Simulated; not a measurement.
# SiNb3, PBE: a self-consistent calculation at fixed positions

Program: an electronic-structure code (development build), plane waves with its own PAW datasets. The cell is strained, with displaced atoms. It was generated, and needn't be a real material.

## Input

Lengths are in Å, energies in eV and positions fractional. Keys for the starting density, mixing and convergence are left out.

```yaml
crystal:
  lattice:
    - [4.095555, -0.004404, -0.030619]
    - [-0.004404, 4.104352, 0.006824]
    - [-0.030619, 0.006824, 4.102299]
  atoms:
    - { symbol: Si, position: [0.96695, 0.04862, 0.102994] }
    - { symbol: Nb, position: [0.028505, 0.436961, 0.482932] }
    - { symbol: Nb, position: [0.506691, 0.06472, 0.503031] }
    - { symbol: Nb, position: [0.521642, 0.55778, 0.904165] }
kpoints:
  mp_grid: { grid: [5, 5, 5], shift: [0.5, 0.0, 0.0] }
magnetization:
  spin_polarized: false
scf:
  occupations: { method: gaussian, width: 0.2692 }
  lower_state_search: "off"
hamiltonian:
  pseudopotentials: { kind: paw }
  xc: pbe
basis:
  ecutwfc: 420
```

## Result

- Free energy: -14290.5092 eV per cell, -3572.6273 eV per atom (its zero depends on the PAW datasets)
- Energy extrapolated to zero smearing: -14290.4323 eV per cell
- Valence electrons: 43
- k-points at the start of the run: 63
- Spin: not polarised

Electrons near each atom are the smooth valence density's integral over a sphere (radii in Å: Si 1.40, Nb 1.40). The spheres may overlap, only waves up to 11 Å⁻¹ are summed, and the values aren't ionic charges.

| Atom | Electrons |
|---|---|
| Si 1 | 3.77 |
| Nb 2 | 11.87 |
| Nb 3 | 11.82 |
| Nb 4 | 11.56 |

Long-wave Fourier components of the smooth valence density, as its integral over the cell times exp(-iG·r), in electrons:

| h k l | d, Å | Re | Im |
|---|---|---|---|
| 0 1 0 | 4.104 | -6.50 | -4.57 |
| 0 0 1 | 4.102 | -9.03 | 3.05 |
| 1 0 0 | 4.095 | -7.06 | 0.45 |
| 1 0 -1 | 2.920 | -3.93 | 7.04 |
| 0 1 1 | 2.906 | -6.09 | 3.57 |
| 1 -1 0 | 2.902 | -4.36 | 3.25 |
| 0 1 -1 | 2.897 | -2.48 | 10.2 |
| 1 1 0 | 2.896 | -5.56 | -1.84 |
| 1 0 1 | 2.877 | -4.88 | -3.33 |
| 1 -1 -1 | 2.384 | 13.2 | -2.76 |
| 1 1 -1 | 2.375 | 12.1 | -5.77 |
| 1 1 1 | 2.357 | 14.1 | -0.38 |
| 1 -1 1 | 2.355 | 12.8 | 2.98 |
| 0 2 0 | 2.052 | 8.28 | -2.62 |

This state isn't known to be the ground state.
